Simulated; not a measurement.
# Bi3Mg3Yb3, PBE: a self-consistent calculation at fixed positions

Program: an electronic-structure code (development build), plane waves with its own PAW datasets. The cell is a known structure type with other elements put in, at an estimated volume. It was generated, and needn't be a real material.

## Input

Lengths are in Å, energies in eV and positions fractional. Keys for the starting density, mixing and convergence are left out.

```yaml
crystal:
  lattice:
    - [7.73709461, 0.0, 0.0]
    - [-3.8685478, 6.70052611, 0.0]
    - [0.0, 0.0, 4.67767569]
  atoms:
    - { symbol: Bi, position: [0.3333, 0.6667, 0.5] }
    - { symbol: Bi, position: [0.6667, 0.3333, 0.5] }
    - { symbol: Bi, position: [0.0, 0.0, 0.0] }
    - { symbol: Mg, position: [0.2415, 0.0, 0.5] }
    - { symbol: Mg, position: [0.7585, 0.7585, 0.5] }
    - { symbol: Mg, position: [0.0, 0.2415, 0.5] }
    - { symbol: Yb, position: [0.57829, 0.0, 0.0] }
    - { symbol: Yb, position: [0.42171, 0.42171, 0.0] }
    - { symbol: Yb, position: [0.0, 0.57829, 0.0] }
kpoints:
  mp_grid: { grid: [3, 3, 4], shift: [0.0, 0.0, 0.5] }
magnetization:
  spin_polarized: true
scf:
  occupations: { method: fermi_dirac }
hamiltonian:
  pseudopotentials: { kind: paw }
  xc: pbe
basis:
  ecutwfc: 420
```

## Result

- Free energy: -84349.9838 eV per cell, -9372.2204 eV per atom (its zero depends on the PAW datasets)
- Energy extrapolated to zero smearing: -84349.8239 eV per cell
- Valence electrons: 147
- k-points at the start of the run: 8
- Spin: collinear, with every site's spin moment under 0.01 μB

Electrons near each atom are the smooth valence density's integral over a sphere (radii in Å: Bi 1.40, Mg 1.40, Yb 1.40). The spheres may overlap, only waves up to 11 Å⁻¹ are summed, and the values aren't ionic charges.

| Atom | Electrons |
|---|---|
| Bi 1 | 13.02 |
| Bi 2 | 13.02 |
| Bi 3 | 13.01 |
| Mg 4 | 8.93 |
| Mg 5 | 8.93 |
| Mg 6 | 8.93 |
| Yb 7 | 22.03 |
| Yb 8 | 22.03 |
| Yb 9 | 22.03 |

Long-wave Fourier components of the smooth valence density, as its integral over the cell times exp(-iG·r), in electrons:

| h k l | d, Å | Re | Im |
|---|---|---|---|
| 0 1 0 | 6.700 | -6.60 | 0.00 |
| 1 0 0 | 6.700 | -6.60 | 0.00 |
| 1 -1 0 | 6.700 | -6.62 | 0.00 |
| 0 0 1 | 4.678 | 23.5 | 0.00 |
| 1 1 0 | 3.869 | 0.43 | 18.4 |
| 1 -2 0 | 3.869 | 0.43 | 18.4 |
| 2 -1 0 | 3.869 | 0.43 | -18.4 |
| 0 1 1 | 3.836 | -2.99 | 0.00 |
| 0 1 -1 | 3.836 | -2.99 | 0.00 |
| 1 0 1 | 3.836 | -2.99 | 0.00 |
| 1 0 -1 | 3.836 | -2.99 | 0.00 |
| 1 -1 1 | 3.836 | -2.98 | 0.00 |
| 1 -1 -1 | 3.836 | -2.98 | 0.00 |
| 0 2 0 | 3.350 | 29.4 | 0.00 |

This state isn't known to be the ground state.
